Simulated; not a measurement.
# Co2Cr4, PBE: a self-consistent calculation at fixed positions

Program: an electronic-structure code (development build), plane waves with its own PAW datasets. The cell matches entry 1538331 of the Crystallography Open Database, at 0.995 times its volume per atom.

## Input

Lengths are in Å, energies in eV and positions fractional. Keys for the starting density, mixing and convergence are left out.

```yaml
crystal:
  lattice:
    - [0.0, 4.160493, 4.160493]
    - [4.160493, 0.0, 4.160493]
    - [4.160493, 4.160493, 0.0]
  atoms:
    - { symbol: Co, position: [0.0, 0.0, 0.0] }
    - { symbol: Co, position: [0.25, 0.25, 0.25] }
    - { symbol: Cr, position: [0.625, 0.625, 0.625] }
    - { symbol: Cr, position: [0.125, 0.625, 0.625] }
    - { symbol: Cr, position: [0.625, 0.625, 0.125] }
    - { symbol: Cr, position: [0.625, 0.125, 0.625] }
kpoints:
  mp_grid: { grid: [4, 4, 4], shift: [0.0, 0.0, 0.0] }
magnetization:
  spin_polarized: false
scf:
  occupations: { method: fermi_dirac }
  lower_state_search: "off"
hamiltonian:
  pseudopotentials: { kind: paw }
  xc: pbe
basis:
  ecutwfc: 420
```

## Result

- Free energy: -23746.9975 eV per cell, -3957.8329 eV per atom (its zero depends on the PAW datasets)
- Energy extrapolated to zero smearing: -23746.6425 eV per cell
- Valence electrons: 90
- k-points at the start of the run: 8
- Spin: not polarised

Electrons near each atom are the smooth valence density's integral over a sphere (radii in Å: Co 1.39, Cr 1.40). The spheres may overlap, only waves up to 11 Å⁻¹ are summed, and the values aren't ionic charges.

| Atom | Electrons |
|---|---|
| Co 1 | 15.73 |
| Co 2 | 15.73 |
| Cr 3 | 12.69 |
| Cr 4 | 12.69 |
| Cr 5 | 12.69 |
| Cr 6 | 12.69 |

Long-wave Fourier components of the smooth valence density, as its integral over the cell times exp(-iG·r), in electrons:

| h k l | d, Å | Re | Im |
|---|---|---|---|
| 0 0 1 | 4.804 | -1.63 | 1.63 |
| 0 1 0 | 4.804 | -1.63 | 1.63 |
| 1 0 0 | 4.804 | -1.63 | 1.63 |
| 1 1 1 | 4.804 | -1.63 | -1.63 |
| 0 1 -1 | 2.942 | 24.9 | 0.00 |
| 1 0 -1 | 2.942 | 24.9 | 0.00 |
| 1 1 2 | 2.942 | 24.9 | 0.00 |
| 1 2 1 | 2.942 | 24.9 | 0.00 |
| 1 -1 0 | 2.942 | 24.9 | 0.00 |
| 2 1 1 | 2.942 | 24.9 | 0.00 |
| 1 1 -1 | 2.509 | 22.7 | -22.7 |
| 1 2 0 | 2.509 | 22.7 | 22.7 |
| 2 1 0 | 2.509 | 22.7 | 22.7 |
| 2 2 1 | 2.509 | 22.7 | -22.7 |

This state isn't known to be the ground state.
